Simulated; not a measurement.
# Li2S3Yb, PBE: a self-consistent calculation at fixed positions

Program: an electronic-structure code (development build), plane waves with its own PAW datasets. The cell is a slab in vacuum. It was generated, and needn't be a real material.

## Input

Lengths are in Å, energies in eV and positions fractional. Keys for the starting density, mixing and convergence are left out.

```yaml
crystal:
  lattice:
    - [5.839741, 0.0, 0.0]
    - [0.021308, 3.852247, 0.0]
    - [0.0, 0.0, 20.32952295]
  atoms:
    - { symbol: Li, position: [0.00644, 0.49018, 0.58188886] }
    - { symbol: Li, position: [0.485761, 0.496636, 0.51524997] }
    - { symbol: S, position: [0.723399, 0.005513, 0.55134542] }
    - { symbol: S, position: [0.698965, 0.506151, 0.41811114] }
    - { symbol: S, position: [0.140484, 0.477531, 0.47259624] }
    - { symbol: Yb, position: [0.915483, 0.027122, 0.44473254] }
kpoints:
  mp_grid: { grid: [3, 5, 1], shift: [0.0, 0.5, 0.0] }
magnetization:
  spin_polarized: false
scf:
  occupations: { method: fermi_dirac }
  lower_state_search: "off"
hamiltonian:
  pseudopotentials: { kind: paw }
  xc: pbe
efield:
  axis: 3
  dipole_correction: true
basis:
  ecutwfc: 420
```

## Result

- Free energy: -16914.7298 eV per cell, -2819.1216 eV per atom (its zero depends on the PAW datasets)
- Energy extrapolated to zero smearing: -16914.6395 eV per cell
- Valence electrons: 48
- k-points at the start of the run: 8
- Spin: not polarised

Electrons near each atom are the smooth valence density's integral over a sphere (radii in Å: Li 1.40, S 1.32, Yb 1.40). The spheres may overlap, only waves up to 11 Å⁻¹ are summed, and the values aren't ionic charges.

| Atom | Electrons |
|---|---|
| Li 1 | 2.60 |
| Li 2 | 3.06 |
| S 3 | 5.37 |
| S 4 | 5.46 |
| S 5 | 5.56 |
| Yb 6 | 22.67 |

Long-wave Fourier components of the smooth valence density, as its integral over the cell times exp(-iG·r), in electrons:

| h k l | d, Å | Re | Im |
|---|---|---|---|
| 0 0 1 | 20.329 | -44.4 | -8.43 |
| 0 0 2 | 10.165 | 34.6 | 15.1 |
| 0 0 3 | 6.777 | -21.3 | -18.9 |
| 1 0 0 | 5.840 | 18.8 | 16.4 |
| 1 0 1 | 5.613 | -13.9 | -20.0 |
| 1 0 -1 | 5.613 | -21.2 | -9.50 |
| 0 0 4 | 5.082 | 7.68 | 19.6 |
| 1 0 2 | 5.064 | 7.54 | 20.3 |
| 1 0 -2 | 5.064 | 20.3 | 0.33 |
| 1 0 3 | 4.424 | -1.05 | -18.0 |
| 1 0 -3 | 4.424 | -16.1 | 9.20 |
| 0 0 5 | 4.066 | 3.76 | -17.7 |
| 0 1 0 | 3.852 | 10.5 | -3.88 |
| 1 0 4 | 3.834 | -4.70 | 14.3 |

This state isn't known to be the ground state.
